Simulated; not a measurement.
# F6NaN2Rh, r2SCAN: a self-consistent calculation at fixed positions

Program: an electronic-structure code (development build), plane waves with its own PAW datasets. The cell is a known structure type with other elements put in, then strained and with its atoms displaced. It was generated, and needn't be a real material.

## Input

Lengths are in Å, energies in eV and positions fractional. Keys for the starting density, mixing and convergence are left out.

```yaml
crystal:
  lattice:
    - [0.078623, 3.973232, 3.88994]
    - [3.939966, 0.176386, 3.792177]
    - [4.029661, 3.965164, 0.086691]
  atoms:
    - { symbol: F, position: [0.76744, 0.231352, 0.23276] }
    - { symbol: F, position: [0.219617, 0.769033, 0.235895] }
    - { symbol: F, position: [0.228063, 0.777749, 0.770247] }
    - { symbol: F, position: [0.764564, 0.237159, 0.76639] }
    - { symbol: F, position: [0.236137, 0.238814, 0.758615] }
    - { symbol: F, position: [0.770841, 0.765692, 0.233427] }
    - { symbol: Na, position: [0.493109, 0.497741, 0.509657] }
    - { symbol: "N", position: [0.259133, 0.243835, 0.248228] }
    - { symbol: "N", position: [0.752872, 0.752386, 0.753551] }
    - { symbol: Rh, position: [0.992008, 0.9985, 0.011155] }
kpoints:
  mp_grid: { grid: [4, 4, 4], shift: [0.0, 0.0, 0.0] }
magnetization:
  spin_polarized: false
scf:
  occupations: { method: fermi_dirac }
  lower_state_search: "off"
hamiltonian:
  pseudopotentials: { kind: paw }
  xc: r2scan
basis:
  ecutwfc: 500
```

## Result

- Free energy: -13513.8039 eV per cell, -1351.3804 eV per atom (its zero depends on the PAW datasets)
- Energy extrapolated to zero smearing: -13513.5636 eV per cell
- Valence electrons: 78
- k-points at the start of the run: 36
- Spin: not polarised

Electrons near each atom are the smooth valence density's integral over a sphere (radii in Å: F 0.96, Na 1.40, N 1.02, Rh 1.40). The spheres may overlap, only waves up to 11 Å⁻¹ are summed, and the values aren't ionic charges.

| Atom | Electrons |
|---|---|
| F 1 | 6.76 |
| F 2 | 6.79 |
| F 3 | 6.74 |
| F 4 | 6.74 |
| F 5 | 6.76 |
| F 6 | 6.83 |
| Na 7 | 8.96 |
| N 8 | 3.98 |
| N 9 | 3.98 |
| Rh 10 | 18.55 |

Long-wave Fourier components of the smooth valence density, as its integral over the cell times exp(-iG·r), in electrons:

| h k l | d, Å | Re | Im |
|---|---|---|---|
| 1 1 1 | 4.603 | 10.4 | -0.13 |
| 1 0 0 | 4.485 | 10.1 | 0.40 |
| 0 0 1 | 4.464 | 9.31 | -0.40 |
| 0 1 0 | 4.332 | 9.73 | -0.11 |
| 0 1 1 | 3.943 | 24.7 | -0.88 |
| 1 0 1 | 3.875 | 24.5 | -0.46 |
| 1 1 0 | 3.794 | 24.1 | 1.94 |
| 1 1 2 | 2.825 | 12.3 | -1.11 |
| 2 1 1 | 2.779 | 12.1 | -0.24 |
| 1 0 -1 | 2.740 | 11.7 | 2.47 |
| 1 2 1 | 2.728 | 11.9 | 0.76 |
| 1 -1 0 | 2.706 | 11.9 | -0.89 |
| 0 1 -1 | 2.648 | 11.3 | 1.64 |
| 1 2 2 | 2.402 | 1.44 | -0.09 |

This state isn't known to be the ground state.
